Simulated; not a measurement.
# Pt4Al2Ca4C, PBE: a self-consistent calculation at fixed positions

Program: an electronic-structure code (development build), plane waves with its own PAW datasets. The cell is a crystal's, with a point defect. It was generated, and needn't be a real material.

## Input

Lengths are in Å, energies in eV and positions fractional. Keys for the starting density, mixing and convergence are left out.

```yaml
crystal:
  lattice:
    - [4.878672, 2.899677, -0.039209]
    - [4.916076, -2.963552, 0.010301]
    - [1.613453, 0.054862, -7.679765]
  atoms:
    - { symbol: Pt, position: [0.26324, 0.985915, 0.001312] }
    - { symbol: Pt, position: [0.028924, 0.723769, 0.476137] }
    - { symbol: Pt, position: [0.751542, 0.000572, 0.003669] }
    - { symbol: Pt, position: [0.999636, 0.265915, 0.505266] }
    - { symbol: Al, position: [0.087868, 0.924532, 0.728607] }
    - { symbol: Al, position: [0.889575, 0.104365, 0.259376] }
    - { symbol: Ca, position: [0.475407, 0.199641, 0.649248] }
    - { symbol: Ca, position: [0.80369, 0.501901, 0.856964] }
    - { symbol: Ca, position: [0.5338, 0.75625, 0.351069] }
    - { symbol: Ca, position: [0.217439, 0.494822, 0.12841] }
    - { symbol: C, position: [0.198295, 0.550262, 0.880526] }
kpoints:
  mp_grid: { grid: [4, 4, 3], shift: [0.0, 0.0, 0.5] }
magnetization:
  spin_polarized: false
scf:
  occupations: { method: fermi_dirac }
  lower_state_search: "off"
hamiltonian:
  pseudopotentials: { kind: paw }
  xc: pbe
total_charge: -1
basis:
  ecutwfc: 420
```

## Result

- Free energy: -58679.1557 eV per cell, -5334.4687 eV per atom (its zero depends on the PAW datasets)
- Energy extrapolated to zero smearing: -58679.0782 eV per cell
- Valence electrons: 123
- k-points at the start of the run: 26
- Spin: not polarised

Electrons near each atom are the smooth valence density's integral over a sphere (radii in Å: Pt 1.40, Al 1.40, Ca 1.40, C 1.06). The spheres may overlap, only waves up to 11 Å⁻¹ are summed, and the values aren't ionic charges.

| Atom | Electrons |
|---|---|
| Pt 1 | 17.04 |
| Pt 2 | 17.11 |
| Pt 3 | 17.06 |
| Pt 4 | 17.15 |
| Al 5 | 2.62 |
| Al 6 | 2.41 |
| Ca 7 | 8.54 |
| Ca 8 | 8.58 |
| Ca 9 | 8.52 |
| Ca 10 | 9.01 |
| C 11 | 3.64 |

Long-wave Fourier components of the smooth valence density, as its integral over the cell times exp(-iG·r), in electrons:

| h k l | d, Å | Re | Im |
|---|---|---|---|
| 0 0 1 | 7.674 | 3.73 | 0.63 |
| 0 1 0 | 5.036 | 12.6 | 2.09 |
| 1 0 0 | 4.965 | 21.3 | -5.63 |
| 1 1 0 | 4.789 | -7.50 | 3.15 |
| 1 1 1 | 4.507 | 1.76 | 1.50 |
| 1 0 1 | 4.423 | -22.4 | -0.69 |
| 0 1 1 | 4.407 | 30.0 | 0.83 |
| 0 1 -1 | 4.038 | 6.34 | 2.74 |
| 1 0 -1 | 3.953 | -11.8 | -0.56 |
| 0 0 2 | 3.837 | 44.2 | 4.83 |
| 1 1 -1 | 3.729 | 0.89 | 5.05 |
| 1 1 2 | 3.356 | 15.4 | 1.47 |
| 1 0 2 | 3.234 | 13.4 | 0.83 |
| 0 1 2 | 3.203 | 3.61 | -4.72 |

This state isn't known to be the ground state.
